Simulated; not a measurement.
# TbO4BrBi2, r2SCAN: a self-consistent calculation at fixed positions

Program: an electronic-structure code (development build), plane waves with its own PAW datasets. The cell is a slab in vacuum. It was generated, and needn't be a real material.

## Input

Lengths are in Å, energies in eV and positions fractional. Keys for the starting density, mixing and convergence are left out.

```yaml
crystal:
  lattice:
    - [3.937837, 0.0, 0.0]
    - [0.015087, -9.305243, 0.0]
    - [0.0, 0.0, 19.30945137]
  atoms:
    - { symbol: Tb, position: [0.995697, 0.988379, 0.55980106] }
    - { symbol: O, position: [0.42624, 0.839109, 0.54094476] }
    - { symbol: O, position: [0.905052, 0.868486, 0.44019894] }
    - { symbol: O, position: [0.500184, 0.161819, 0.55620131] }
    - { symbol: O, position: [0.017802, 0.123702, 0.4638872] }
    - { symbol: Br, position: [0.028765, 0.48424, 0.55608395] }
    - { symbol: Bi, position: [0.453884, 0.72466, 0.47815686] }
    - { symbol: Bi, position: [0.542965, 0.275302, 0.45803725] }
kpoints:
  mp_grid: { grid: [5, 2, 1], shift: [0.5, 0.0, 0.0] }
magnetization:
  spin_polarized: true
scf:
  occupations: { method: fermi_dirac }
hamiltonian:
  pseudopotentials: { kind: paw }
  xc: r2scan
efield:
  axis: 3
  dipole_correction: true
basis:
  ecutwfc: 500
```

## Result

- Free energy: -39843.0951 eV per cell, -4980.3869 eV per atom (its zero depends on the PAW datasets)
- Energy extrapolated to zero smearing: -39843.0900 eV per cell
- Valence electrons: 80
- k-points at the start of the run: 6
- Spin: collinear
- Total spin moment of the cell: about 6.0 μB

Electrons near each atom are the smooth valence density's integral over a sphere (radii in Å: Tb 1.40, O 0.95, Br 1.40, Bi 1.40). The spheres may overlap, only waves up to 11 Å⁻¹ are summed, and the values aren't ionic charges. The spin moments are the program's own, from other spheres that don't overlap.

| Atom | Electrons | Spin moment, μB |
|---|---|---|
| Tb 1 | 16.64 | 5.84 |
| O 2 | 6.16 | 0.00 |
| O 3 | 5.49 | 0.00 |
| O 4 | 5.59 | 0.01 |
| O 5 | 5.55 | 0.00 |
| Br 6 | 6.04 | 0.00 |
| Bi 7 | 13.75 | 0.00 |
| Bi 8 | 12.54 | 0.00 |

Long-wave Fourier components of the smooth valence density, as its integral over the cell times exp(-iG·r), in electrons:

| h k l | d, Å | Re | Im |
|---|---|---|---|
| 0 0 1 | 19.309 | -75.4 | 3.38 |
| 0 0 2 | 9.655 | 62.5 | -5.68 |
| 0 1 0 | 9.305 | 21.2 | 0.83 |
| 0 1 1 | 8.383 | -20.3 | 3.11 |
| 0 1 -1 | 8.383 | -19.2 | -5.21 |
| 0 1 2 | 6.700 | 16.6 | -6.01 |
| 0 1 -2 | 6.700 | 14.4 | 9.31 |
| 0 0 3 | 6.436 | -44.3 | 6.20 |
| 0 1 3 | 5.293 | -11.2 | 7.51 |
| 0 1 -3 | 5.293 | -7.65 | -12.4 |
| 0 0 4 | 4.827 | 24.3 | -4.79 |
| 0 2 0 | 4.653 | -6.53 | 2.97 |
| 0 2 1 | 4.523 | 7.56 | 6.98 |
| 0 2 -1 | 4.523 | 6.44 | -12.1 |

This state isn't known to be the ground state. An open f shell has many self-consistent states, and a run often ends in a higher one.
